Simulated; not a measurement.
# Te2Ga4Se4Pt, PBE: a self-consistent calculation at fixed positions

Program: an electronic-structure code (development build), plane waves with its own PAW datasets. The cell is a crystal's, with a point defect. It was generated, and needn't be a real material.

## Input

Lengths are in Å, energies in eV and positions fractional. Keys for the starting density, mixing and convergence are left out.

```yaml
crystal:
  lattice:
    - [-0.011944, 7.366672, -0.000996]
    - [7.359067, -0.011944, -0.005492]
    - [3.677616, 3.678099, -5.452955]
  atoms:
    - { symbol: Te, position: [0.010516, 0.036951, 0.961543] }
    - { symbol: Te, position: [0.777514, 0.275699, 0.475295] }
    - { symbol: Ga, position: [0.600917, 0.40785, 0.192947] }
    - { symbol: Ga, position: [0.178507, 0.491718, 0.66433] }
    - { symbol: Ga, position: [0.214372, 0.39875, 0.167823] }
    - { symbol: Ga, position: [0.17156, 0.883748, 0.662101] }
    - { symbol: Se, position: [0.939211, 0.661057, 0.677092] }
    - { symbol: Se, position: [0.432378, 0.641834, 0.138496] }
    - { symbol: Se, position: [0.389447, 0.690154, 0.652604] }
    - { symbol: Se, position: [0.410569, 0.210236, 0.163828] }
    - { symbol: Pt, position: [0.418624, 0.222246, 0.824032] }
kpoints:
  mp_grid: { grid: [3, 3, 4], shift: [0.0, 0.0, 0.0] }
magnetization:
  spin_polarized: false
scf:
  occupations: { method: fermi_dirac }
  lower_state_search: "off"
hamiltonian:
  pseudopotentials: { kind: paw }
  xc: pbe
basis:
  ecutwfc: 420
```

## Result

- Free energy: -63488.8643 eV per cell, -5771.7149 eV per atom (its zero depends on the PAW datasets)
- Energy extrapolated to zero smearing: -63488.8558 eV per cell
- Valence electrons: 166
- k-points at the start of the run: 19
- Spin: not polarised

Electrons near each atom are the smooth valence density's integral over a sphere (radii in Å: Te 1.40, Ga 1.40, Se 1.40, Pt 1.40). The spheres may overlap, only waves up to 11 Å⁻¹ are summed, and the values aren't ionic charges.

| Atom | Electrons |
|---|---|
| Te 1 | 14.04 |
| Te 2 | 14.14 |
| Ga 3 | 12.48 |
| Ga 4 | 12.62 |
| Ga 5 | 12.63 |
| Ga 6 | 12.35 |
| Se 7 | 15.26 |
| Se 8 | 15.33 |
| Se 9 | 15.49 |
| Se 10 | 15.69 |
| Pt 11 | 17.02 |

Long-wave Fourier components of the smooth valence density, as its integral over the cell times exp(-iG·r), in electrons:

| h k l | d, Å | Re | Im |
|---|---|---|---|
| 1 0 1 | 6.104 | -1.84 | 14.3 |
| 0 1 1 | 6.103 | -18.4 | -5.76 |
| 1 0 0 | 6.103 | -16.9 | -37.6 |
| 0 1 0 | 6.095 | -26.4 | -15.5 |
| 0 0 1 | 5.450 | 6.39 | 15.1 |
| 1 -1 0 | 5.215 | 7.19 | -13.0 |
| 1 1 1 | 5.198 | -14.7 | -0.08 |
| 1 -1 -1 | 3.769 | 26.7 | 12.8 |
| 1 -1 1 | 3.766 | 47.5 | -16.6 |
| 1 1 2 | 3.764 | 30.2 | -31.4 |
| 1 1 0 | 3.759 | 22.9 | 18.8 |
| 2 0 1 | 3.683 | 20.6 | 7.87 |
| 0 2 1 | 3.679 | 27.7 | -13.6 |
| 0 1 2 | 3.260 | 49.3 | 26.6 |

This state isn't known to be the ground state.
